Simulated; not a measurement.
# Na4HgAs2P, r2SCAN: a self-consistent calculation at fixed positions

Program: an electronic-structure code (development build), plane waves with its own PAW datasets. The cell is a crystal's, with a point defect. It was generated, and needn't be a real material.

## Input

Lengths are in Å, energies in eV and positions fractional. Keys for the starting density, mixing and convergence are left out.

```yaml
crystal:
  lattice:
    - [5.433301, 0.025349, -0.090201]
    - [-2.694698, 4.651686, 0.118224]
    - [-0.167414, -2.966556, 9.04002]
  atoms:
    - { symbol: Na, position: [0.180857, 0.41066, 0.60778] }
    - { symbol: Na, position: [0.824998, 0.550864, 0.361856] }
    - { symbol: Hg, position: [0.928171, 0.025097, 0.993446] }
    - { symbol: As, position: [0.134416, 0.220193, 0.274061] }
    - { symbol: As, position: [0.909626, 0.876003, 0.739689] }
    - { symbol: Na, position: [0.373591, 0.75521, 0.183399] }
    - { symbol: Na, position: [0.594636, 0.16768, 0.771883] }
    - { symbol: P, position: [0.786776, 0.27211, 0.087481] }
kpoints:
  mp_grid: { grid: [4, 4, 2], shift: [0.0, 0.5, 0.0] }
magnetization:
  spin_polarized: false
scf:
  occupations: { method: cold, width: 0.1006 }
  lower_state_search: "off"
hamiltonian:
  pseudopotentials: { kind: paw }
  xc: r2scan
basis:
  ecutwfc: 500
```

## Result

- Free energy: -30268.7663 eV per cell, -3783.5958 eV per atom (its zero depends on the PAW datasets)
- Energy extrapolated to zero smearing: -30268.7662 eV per cell
- Valence electrons: 91
- k-points at the start of the run: 16
- Spin: not polarised

Electrons near each atom are the smooth valence density's integral over a sphere (radii in Å: Na 1.40, Hg 1.40, As 1.40, P 1.39). The spheres may overlap, only waves up to 11 Å⁻¹ are summed, and the values aren't ionic charges.

| Atom | Electrons |
|---|---|
| Na 1 | 8.18 |
| Na 2 | 8.27 |
| Hg 3 | 19.27 |
| As 4 | 13.97 |
| As 5 | 14.14 |
| Na 6 | 8.25 |
| Na 7 | 8.24 |
| P 8 | 5.59 |

Long-wave Fourier components of the smooth valence density, as its integral over the cell times exp(-iG·r), in electrons:

| h k l | d, Å | Re | Im |
|---|---|---|---|
| 0 0 1 | 9.082 | 12.1 | -1.94 |
| 1 -1 0 | 4.640 | 20.3 | 15.1 |
| 1 0 0 | 4.635 | 29.3 | 6.40 |
| 0 1 -1 | 4.572 | 29.5 | -12.8 |
| 0 0 2 | 4.541 | -19.1 | -3.07 |
| 1 0 -1 | 4.473 | 19.4 | 9.35 |
| 0 1 0 | 4.455 | 16.7 | -9.66 |
| 1 -1 1 | 4.360 | 10.7 | 12.6 |
| 1 -1 -1 | 3.936 | -1.56 | 5.02 |
| 1 0 1 | 3.852 | -8.89 | 9.45 |
| 0 1 -2 | 3.792 | -3.08 | -1.76 |
| 0 1 1 | 3.599 | 19.1 | 11.8 |
| 1 0 -2 | 3.588 | 17.9 | 2.43 |
| 1 -1 2 | 3.471 | 15.7 | 12.1 |

This state isn't known to be the ground state.
